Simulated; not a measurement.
# P2Pd2Y, PBEsol with spin-orbit coupling: a self-consistent calculation at fixed positions

Program: an electronic-structure code (development build), plane waves with its own PAW datasets. The cell is a known structure type with other elements put in, then strained and with its atoms displaced. It was generated, and needn't be a real material.

## Input

Lengths are in Å, energies in eV and positions fractional. Keys for the starting density, mixing and convergence are left out.

```yaml
crystal:
  lattice:
    - [0.033934, 4.074744, -0.004166]
    - [4.075994, 0.033934, 0.001952]
    - [2.052728, 2.059113, -4.619503]
  atoms:
    - { symbol: P, position: [0.409793, 0.351442, 0.242185] }
    - { symbol: P, position: [0.6655, 0.644897, 0.765444] }
    - { symbol: Pd, position: [0.758058, 0.291286, 0.501299] }
    - { symbol: Pd, position: [0.3267, 0.725993, 0.471004] }
    - { symbol: "Y", position: [0.998285, 0.040917, 0.953334] }
kpoints:
  mp_grid: { grid: [5, 5, 4], shift: [0.0, 0.0, 0.0] }
magnetization:
  noncollinear: true
  spin_orbit: true
scf:
  occupations: { method: fermi_dirac }
hamiltonian:
  pseudopotentials: { kind: paw_fr }
  xc: pbesol
basis:
  ecutwfc: 420
```

## Result

- Free energy: -19097.4715 eV per cell, -3819.4943 eV per atom (its zero depends on the PAW datasets)
- Energy extrapolated to zero smearing: -19097.4454 eV per cell
- Valence electrons: 57
- k-points at the start of the run: 51
- Spin: spinor wavefunctions, with every site's spin moment under 0.01 μB

Electrons near each atom are the smooth valence density's integral over a sphere (radii in Å: P 1.39, Pd 1.40, Y 1.40). The spheres may overlap, only waves up to 11 Å⁻¹ are summed, and the values aren't ionic charges.

| Atom | Electrons |
|---|---|
| P 1 | 5.29 |
| P 2 | 5.13 |
| Pd 3 | 17.88 |
| Pd 4 | 17.89 |
| Y 5 | 9.01 |

Long-wave Fourier components of the smooth valence density, as its integral over the cell times exp(-iG·r), in electrons:

| h k l | d, Å | Re | Im |
|---|---|---|---|
| 0 0 1 | 4.618 | -21.5 | -0.34 |
| 1 0 1 | 3.731 | 5.60 | 2.46 |
| 0 1 0 | 3.730 | -2.26 | -1.41 |
| 0 1 1 | 3.727 | 10.2 | 0.54 |
| 1 0 0 | 3.725 | -2.49 | 2.48 |
| 1 1 1 | 2.906 | -13.9 | 4.70 |
| 1 -1 0 | 2.858 | -12.2 | 4.86 |
| 1 1 2 | 2.460 | 23.2 | -1.60 |
| 1 0 2 | 2.459 | 3.91 | 1.98 |
| 1 1 0 | 2.459 | 21.9 | -6.98 |
| 0 1 -1 | 2.458 | 6.98 | -2.33 |
| 0 1 2 | 2.455 | -2.71 | 0.38 |
| 1 0 -1 | 2.454 | 10.7 | -3.44 |
| 1 -1 1 | 2.433 | 21.2 | -0.13 |

This state isn't known to be the ground state.
